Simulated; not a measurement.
# P4Mo2, a composed functional: a self-consistent calculation at fixed positions

Program: an electronic-structure code (development build), plane waves with its own PAW datasets. The cell is a known structure type with other elements put in, then strained and with its atoms displaced. It was generated, and needn't be a real material.

## Input

Lengths are in Å, energies in eV and positions fractional. Keys for the starting density, mixing and convergence are left out.

```yaml
crystal:
  lattice:
    - [-0.004155, 3.665661, 3.663423]
    - [3.673355, -0.001949, 3.661217]
    - [3.673173, 3.663273, -0.001767]
  atoms:
    - { symbol: P, position: [0.687916, 0.594717, 0.595884] }
    - { symbol: P, position: [0.107281, 0.551453, 0.683515] }
    - { symbol: P, position: [0.605973, 0.637578, 0.134264] }
    - { symbol: P, position: [0.620942, 0.172526, 0.558912] }
    - { symbol: Mo, position: [0.984222, 0.989551, 0.036575] }
    - { symbol: Mo, position: [0.223189, 0.250557, 0.231801] }
kpoints:
  mp_grid: { grid: [4, 4, 4], shift: [0.5, 0.0, 0.0] }
magnetization:
  spin_polarized: false
scf:
  occupations: { method: cold, width: 0.0137 }
  lower_state_search: "off"
hamiltonian:
  pseudopotentials: { kind: paw }
  xc: { exchange: r2scan, correlation: pbe }
basis:
  ecutwfc: 500
```

## Result

- Free energy: -12964.6319 eV per cell, -2160.7720 eV per atom (its zero depends on the PAW datasets)
- Energy extrapolated to zero smearing: -12964.6319 eV per cell
- Valence electrons: 48
- k-points at the start of the run: 32
- Spin: not polarised

Electrons near each atom are the smooth valence density's integral over a sphere (radii in Å: P 1.39, Mo 1.40). The spheres may overlap, only waves up to 11 Å⁻¹ are summed, and the values aren't ionic charges.

| Atom | Electrons |
|---|---|
| P 1 | 4.63 |
| P 2 | 4.69 |
| P 3 | 4.60 |
| P 4 | 4.67 |
| Mo 5 | 12.30 |
| Mo 6 | 12.31 |

Long-wave Fourier components of the smooth valence density, as its integral over the cell times exp(-iG·r), in electrons:

| h k l | d, Å | Re | Im |
|---|---|---|---|
| 1 0 0 | 4.239 | 8.54 | -4.26 |
| 0 1 0 | 4.235 | 4.29 | -7.23 |
| 0 0 1 | 4.235 | 6.62 | -9.15 |
| 1 1 1 | 4.232 | 3.90 | 4.21 |
| 0 1 1 | 3.675 | 1.10 | -2.45 |
| 1 0 1 | 3.665 | 1.30 | -3.66 |
| 1 1 0 | 3.663 | -1.06 | -0.44 |
| 1 -1 0 | 2.597 | 12.7 | 1.06 |
| 1 0 -1 | 2.596 | 12.4 | 0.62 |
| 1 1 2 | 2.594 | 11.9 | 0.88 |
| 1 2 1 | 2.593 | 12.3 | 2.32 |
| 2 1 1 | 2.591 | 12.3 | 3.50 |
| 0 1 -1 | 2.591 | 12.4 | 2.81 |
| 1 -1 -1 | 2.216 | 5.28 | 7.91 |

This state isn't known to be the ground state.
